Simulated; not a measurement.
# CoNi3Hf2, PBE: a self-consistent calculation at fixed positions

Program: an electronic-structure code (development build), plane waves with its own PAW datasets. The cell is a crystal's, with a point defect. It was generated, and needn't be a real material.

## Input

Lengths are in Å, energies in eV and positions fractional. Keys for the starting density, mixing and convergence are left out.

```yaml
crystal:
  lattice:
    - [0.055758, 3.459605, 3.387075]
    - [3.612215, 0.112546, 3.330288]
    - [3.604236, 3.394838, 0.120525]
  atoms:
    - { symbol: Co, position: [0.627787, 0.603695, 0.643058] }
    - { symbol: Ni, position: [0.095949, 0.613321, 0.65118] }
    - { symbol: Ni, position: [0.629329, 0.601553, 0.153879] }
    - { symbol: Ni, position: [0.61968, 0.143568, 0.609355] }
    - { symbol: Hf, position: [0.024795, 0.971591, 0.997215] }
    - { symbol: Hf, position: [0.245446, 0.251713, 0.254646] }
kpoints:
  mp_grid: { grid: [5, 5, 5], shift: [0.0, 0.5, 0.0] }
magnetization:
  spin_polarized: false
scf:
  occupations: { method: fermi_dirac }
  lower_state_search: "off"
hamiltonian:
  pseudopotentials: { kind: paw }
  xc: pbe
basis:
  ecutwfc: 420
```

## Result

- Free energy: -54090.0281 eV per cell, -9015.0047 eV per atom (its zero depends on the PAW datasets)
- Energy extrapolated to zero smearing: -54089.9489 eV per cell
- Valence electrons: 123
- k-points at the start of the run: 63
- Spin: not polarised

Electrons near each atom are the smooth valence density's integral over a sphere (radii in Å: Co 1.39, Ni 1.38, Hf 1.40). The spheres may overlap, only waves up to 11 Å⁻¹ are summed, and the values aren't ionic charges.

| Atom | Electrons |
|---|---|
| Co 1 | 17.12 |
| Ni 2 | 18.13 |
| Ni 3 | 18.25 |
| Ni 4 | 18.24 |
| Hf 5 | 24.13 |
| Hf 6 | 24.15 |

Long-wave Fourier components of the smooth valence density, as its integral over the cell times exp(-iG·r), in electrons:

| h k l | d, Å | Re | Im |
|---|---|---|---|
| 1 1 1 | 4.052 | -1.17 | -1.48 |
| 1 0 0 | 3.968 | 1.68 | -0.36 |
| 0 1 0 | 3.870 | -5.93 | -0.91 |
| 0 0 1 | 3.857 | -1.21 | 0.81 |
| 0 1 1 | 3.580 | -0.65 | 5.59 |
| 1 0 1 | 3.367 | 2.68 | -1.66 |
| 1 1 0 | 3.295 | 0.82 | 0.77 |
| 1 1 2 | 2.469 | 31.2 | 4.94 |
| 1 2 1 | 2.446 | 30.3 | 5.62 |
| 1 -1 0 | 2.437 | 27.7 | -11.2 |
| 2 1 1 | 2.420 | 30.7 | -5.03 |
| 1 0 -1 | 2.403 | 28.8 | -7.32 |
| 0 1 -1 | 2.295 | 27.0 | 6.58 |
| 1 2 2 | 2.160 | 26.6 | -25.7 |

This state isn't known to be the ground state.
